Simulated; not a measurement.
# Sn4O4, a composed functional: a self-consistent calculation at fixed positions

Program: an electronic-structure code (development build), plane waves with its own PAW datasets. The cell is strained, with displaced atoms. It was generated, and needn't be a real material.

## Input

Lengths are in Å, energies in eV and positions fractional. Keys for the starting density, mixing and convergence are left out.

```yaml
crystal:
  lattice:
    - [2.423514, 2.792463, 0.015176]
    - [2.456452, -2.821255, 0.00627]
    - [-0.047696, -0.017314, -10.872253]
  atoms:
    - { symbol: Sn, position: [0.019661, 0.016, 0.9803] }
    - { symbol: Sn, position: [0.040263, 0.95791, 0.494129] }
    - { symbol: Sn, position: [0.502146, 0.531558, 0.740535] }
    - { symbol: Sn, position: [0.568288, 0.450853, 0.234158] }
    - { symbol: O, position: [0.434359, 0.965474, 0.643006] }
    - { symbol: O, position: [0.627721, 0.099257, 0.121329] }
    - { symbol: O, position: [0.055623, 0.527549, 0.635303] }
    - { symbol: O, position: [0.911138, 0.445238, 0.123445] }
kpoints:
  mp_grid: { grid: [5, 5, 2], shift: [0.0, 0.5, 0.0] }
magnetization:
  spin_polarized: false
scf:
  occupations: { method: fermi_dirac, width: 0.0426 }
  lower_state_search: "off"
hamiltonian:
  pseudopotentials: { kind: paw }
  xc: { exchange: r2scan, correlation: pbe }
basis:
  ecutwfc: 500
```

## Result

- Free energy: -26417.2998 eV per cell, -3302.1625 eV per atom (its zero depends on the PAW datasets)
- Energy extrapolated to zero smearing: -26417.2929 eV per cell
- Valence electrons: 80
- k-points at the start of the run: 26
- Spin: not polarised

Electrons near each atom are the smooth valence density's integral over a sphere (radii in Å: Sn 1.40, O 0.95). The spheres may overlap, only waves up to 11 Å⁻¹ are summed, and the values aren't ionic charges.

| Atom | Electrons |
|---|---|
| Sn 1 | 12.04 |
| Sn 2 | 12.01 |
| Sn 3 | 12.39 |
| Sn 4 | 13.12 |
| O 5 | 5.76 |
| O 6 | 5.87 |
| O 7 | 5.74 |
| O 8 | 5.91 |

Long-wave Fourier components of the smooth valence density, as its integral over the cell times exp(-iG·r), in electrons:

| h k l | d, Å | Re | Im |
|---|---|---|---|
| 0 0 1 | 10.872 | 1.30 | 2.10 |
| 0 0 2 | 5.436 | -1.77 | -21.6 |
| 0 1 0 | 3.704 | -0.48 | -2.04 |
| 1 0 0 | 3.661 | 1.24 | 2.91 |
| 0 0 3 | 3.624 | 0.48 | -0.18 |
| 0 1 -1 | 3.511 | 8.35 | -9.07 |
| 0 1 1 | 3.502 | -9.10 | -6.81 |
| 1 0 -1 | 3.479 | -10.4 | 8.67 |
| 1 0 1 | 3.461 | 10.5 | 7.41 |
| 0 1 -2 | 3.068 | 34.0 | -3.98 |
| 0 1 2 | 3.055 | 28.7 | 7.38 |
| 1 0 -2 | 3.049 | 28.4 | -9.72 |
| 1 0 2 | 3.025 | 34.7 | -1.61 |
| 1 -1 0 | 2.807 | 10.6 | -7.93 |

This state isn't known to be the ground state.
